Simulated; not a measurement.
# NaNbO3, r2SCAN: a self-consistent calculation at fixed positions

Program: an electronic-structure code (development build), plane waves with its own PAW datasets. The cell is strained, with displaced atoms. It was generated, and needn't be a real material.

## Input

Lengths are in Å, energies in eV and positions fractional. Keys for the starting density, mixing and convergence are left out.

```yaml
crystal:
  lattice:
    - [3.849751, 0.019797, 0.139049]
    - [0.019797, 3.785198, 0.032939]
    - [0.139049, 0.032939, 3.719871]
  atoms:
    - { symbol: Na, position: [0.00568, 0.980308, 0.001244] }
    - { symbol: Nb, position: [0.49133, 0.496412, 0.515513] }
    - { symbol: O, position: [0.508187, 0.482691, 0.001623] }
    - { symbol: O, position: [0.99954, 0.498228, 0.52779] }
    - { symbol: O, position: [0.508925, 0.011153, 0.478387] }
kpoints:
  mp_grid: { grid: [5, 5, 5], shift: [0.5, 0.0, 0.0] }
magnetization:
  spin_polarized: false
scf:
  occupations: { method: fermi_dirac }
  lower_state_search: "off"
hamiltonian:
  pseudopotentials: { kind: paw }
  xc: r2scan
basis:
  ecutwfc: 500
```

## Result

- Free energy: -7762.8269 eV per cell, -1552.5654 eV per atom (its zero depends on the PAW datasets)
- Energy extrapolated to zero smearing: -7762.8269 eV per cell
- Valence electrons: 40
- k-points at the start of the run: 63
- Spin: not polarised

Electrons near each atom are the smooth valence density's integral over a sphere (radii in Å: Na 1.40, Nb 1.40, O 0.95). The spheres may overlap, only waves up to 11 Å⁻¹ are summed, and the values aren't ionic charges.

| Atom | Electrons |
|---|---|
| Na 1 | 8.30 |
| Nb 2 | 12.91 |
| O 3 | 5.96 |
| O 4 | 5.89 |
| O 5 | 5.92 |

Long-wave Fourier components of the smooth valence density, as the integral over the cell of the density times exp(-iG·r), in electrons:

| h k l | d, Å | Re | Im |
|---|---|---|---|
| 1 0 0 | 3.842 | -6.09 | -0.15 |
| 0 1 0 | 3.785 | -6.07 | -0.27 |
| 0 0 1 | 3.712 | -5.77 | 0.88 |
| 1 0 1 | 2.773 | 8.19 | 0.81 |
| 1 1 0 | 2.709 | 7.99 | 1.76 |
| 1 -1 0 | 2.683 | 7.81 | -1.50 |
| 0 1 1 | 2.673 | 7.82 | -1.08 |
| 0 1 -1 | 2.628 | 7.75 | 2.65 |
| 1 0 -1 | 2.577 | 7.61 | -0.64 |
| 1 1 1 | 2.258 | 11.9 | 0.18 |
| 1 -1 1 | 2.216 | 11.6 | -1.36 |
| 1 -1 -1 | 2.135 | 11.3 | -1.75 |
| 1 1 -1 | 2.125 | 11.2 | -0.23 |
| 2 0 0 | 1.921 | 17.4 | -0.62 |

This state isn't known to be the ground state.
